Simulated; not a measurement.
# O6IrReSr2, a composed functional: a self-consistent calculation at fixed positions

Program: an electronic-structure code (development build), plane waves with its own PAW datasets. The cell is a known structure type with other elements put in, at an estimated volume. It was generated, and needn't be a real material.

## Input

Lengths are in Å, energies in eV and positions fractional. Keys for the starting density, mixing and convergence are left out.

```yaml
crystal:
  lattice:
    - [0.0, 5.55043, 0.0]
    - [5.55043, 0.0, 0.0]
    - [2.775215, 2.775215, -3.966745]
  atoms:
    - { symbol: O, position: [0.2282, 0.2897, 0.0] }
    - { symbol: O, position: [0.2897, 0.7718, 0.0] }
    - { symbol: O, position: [0.7718, 0.7103, 0.0] }
    - { symbol: O, position: [0.7103, 0.2282, 0.0] }
    - { symbol: Ir, position: [0.0, 0.0, 0.0] }
    - { symbol: Re, position: [0.5, 0.5, 0.0] }
    - { symbol: Sr, position: [0.75, 0.25, 0.5] }
    - { symbol: Sr, position: [0.25, 0.75, 0.5] }
    - { symbol: O, position: [0.2575, 0.2575, 0.485] }
    - { symbol: O, position: [0.7425, 0.7425, 0.515] }
kpoints:
  mp_grid: { grid: [4, 4, 5], shift: [0.5, 0.5, 0.0] }
magnetization:
  spin_polarized: false
scf:
  occupations: { method: fermi_dirac }
  lower_state_search: "off"
hamiltonian:
  pseudopotentials: { kind: paw }
  xc: { exchange: { rpw86: 0.75, slater: 0.25 }, correlation: pbesol }
basis:
  ecutwfc: 420
```

## Result

- Free energy: -33269.1480 eV per cell, -3326.9148 eV per atom (its zero depends on the PAW datasets)
- Energy extrapolated to zero smearing: -33269.0175 eV per cell
- Valence electrons: 88
- k-points at the start of the run: 40
- Spin: not polarised

Electrons near each atom are the smooth valence density's integral over a sphere (radii in Å: O 0.95, Ir 1.40, Re 1.40, Sr 1.40). The spheres may overlap, only waves up to 11 Å⁻¹ are summed, and the values aren't ionic charges.

| Atom | Electrons |
|---|---|
| O 1 | 5.79 |
| O 2 | 5.79 |
| O 3 | 5.79 |
| O 4 | 5.79 |
| Ir 5 | 16.31 |
| Re 6 | 14.85 |
| Sr 7 | 8.06 |
| Sr 8 | 8.06 |
| O 9 | 5.78 |
| O 10 | 5.78 |

Long-wave Fourier components of the smooth valence density, as its integral over the cell times exp(-iG·r), in electrons:

| h k l | d, Å | Re | Im |
|---|---|---|---|
| 0 1 0 | 4.548 | 0.34 | 0.00 |
| 0 1 1 | 4.548 | 0.34 | 0.00 |
| 1 0 0 | 4.548 | 0.34 | 0.00 |
| 1 0 1 | 4.548 | 0.34 | 0.00 |
| 0 0 1 | 3.967 | 20.5 | 0.00 |
| 1 1 1 | 3.925 | 19.6 | 0.00 |
| 1 -1 0 | 3.925 | 19.6 | 0.00 |
| 1 1 0 | 2.790 | 15.9 | 0.00 |
| 1 1 2 | 2.790 | 15.9 | 0.00 |
| 1 -1 1 | 2.790 | 15.9 | 0.00 |
| 1 -1 -1 | 2.790 | 15.9 | 0.00 |
| 0 2 1 | 2.775 | 17.7 | 0.00 |
| 2 0 1 | 2.775 | 17.7 | 0.00 |
| 0 1 2 | 2.387 | 1.72 | 0.00 |

This state isn't known to be the ground state.
